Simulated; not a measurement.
# Ta2O6Ag2, PBE: a self-consistent calculation at fixed positions

Program: an electronic-structure code (development build), plane waves with its own PAW datasets. The cell matches entry 8103400 of the Crystallography Open Database, at 0.978 times its volume per atom.

## Input

Lengths are in Å, energies in eV and positions fractional. Keys for the starting density, mixing and convergence are left out.

```yaml
crystal:
  lattice:
    - [5.487661, 0.0, 0.0]
    - [-2.74383, 4.752458, 0.0]
    - [0.0, -3.168302, 4.538525]
  atoms:
    - { symbol: Ta, position: [0.0, 0.0, 0.0] }
    - { symbol: Ta, position: [0.5, 1.0, 0.5] }
    - { symbol: O, position: [0.8108, 0.5117, 0.753] }
    - { symbol: O, position: [0.2413, 0.0521, 0.753] }
    - { symbol: O, position: [0.7009, 0.9422, 0.753] }
    - { symbol: O, position: [0.7413, 0.9422, 0.253] }
    - { symbol: O, position: [0.2009, 0.5117, 0.253] }
    - { symbol: O, position: [0.3108, 0.0521, 0.253] }
    - { symbol: Ag, position: [0.2492, 0.4984, 0.7476] }
    - { symbol: Ag, position: [0.7492, 0.4984, 0.2476] }
kpoints:
  mp_grid: { grid: [4, 5, 4], shift: [0.5, 0.0, 0.0] }
magnetization:
  spin_polarized: false
scf:
  occupations: { method: fermi_dirac }
  lower_state_search: "off"
hamiltonian:
  pseudopotentials: { kind: paw }
  xc: pbe
basis:
  ecutwfc: 420
```

## Result

- Free energy: -38454.8597 eV per cell, -3845.4860 eV per atom (its zero depends on the PAW datasets)
- Energy extrapolated to zero smearing: -38454.8597 eV per cell
- Valence electrons: 100
- k-points at the start of the run: 40
- Spin: not polarised

Electrons near each atom are the smooth valence density's integral over a sphere (radii in Å: Ta 1.40, O 0.95, Ag 1.40). The spheres may overlap, only waves up to 11 Å⁻¹ are summed, and the values aren't ionic charges.

| Atom | Electrons |
|---|---|
| Ta 1 | 12.01 |
| Ta 2 | 12.01 |
| O 3 | 5.79 |
| O 4 | 5.80 |
| O 5 | 5.80 |
| O 6 | 5.80 |
| O 7 | 5.79 |
| O 8 | 5.80 |
| Ag 9 | 17.88 |
| Ag 10 | 17.88 |

Long-wave Fourier components of the smooth valence density, as its integral over the cell times exp(-iG·r), in electrons:

| h k l | d, Å | Re | Im |
|---|---|---|---|
| 0 1 0 | 3.897 | -4.10 | 0.82 |
| 1 0 -1 | 3.897 | -4.10 | -0.82 |
| 1 -1 1 | 3.897 | -4.10 | 0.82 |
| 0 1 -2 | 2.767 | 28.0 | -1.73 |
| 1 0 1 | 2.767 | 28.0 | 1.73 |
| 1 -1 -1 | 2.767 | 28.0 | -1.73 |
| 2 -1 0 | 2.744 | 25.9 | 0.00 |
| 1 1 -1 | 2.744 | 25.9 | 0.00 |
| 1 -2 1 | 2.744 | 25.9 | 0.00 |
| 1 1 0 | 2.348 | -9.64 | 0.19 |
| 1 -2 0 | 2.348 | 9.64 | 0.19 |
| 2 -1 1 | 2.348 | 9.64 | -0.19 |
| 2 -1 -1 | 2.348 | -9.64 | -0.19 |
| 1 1 -2 | 2.348 | 9.64 | 0.19 |

This state isn't known to be the ground state.
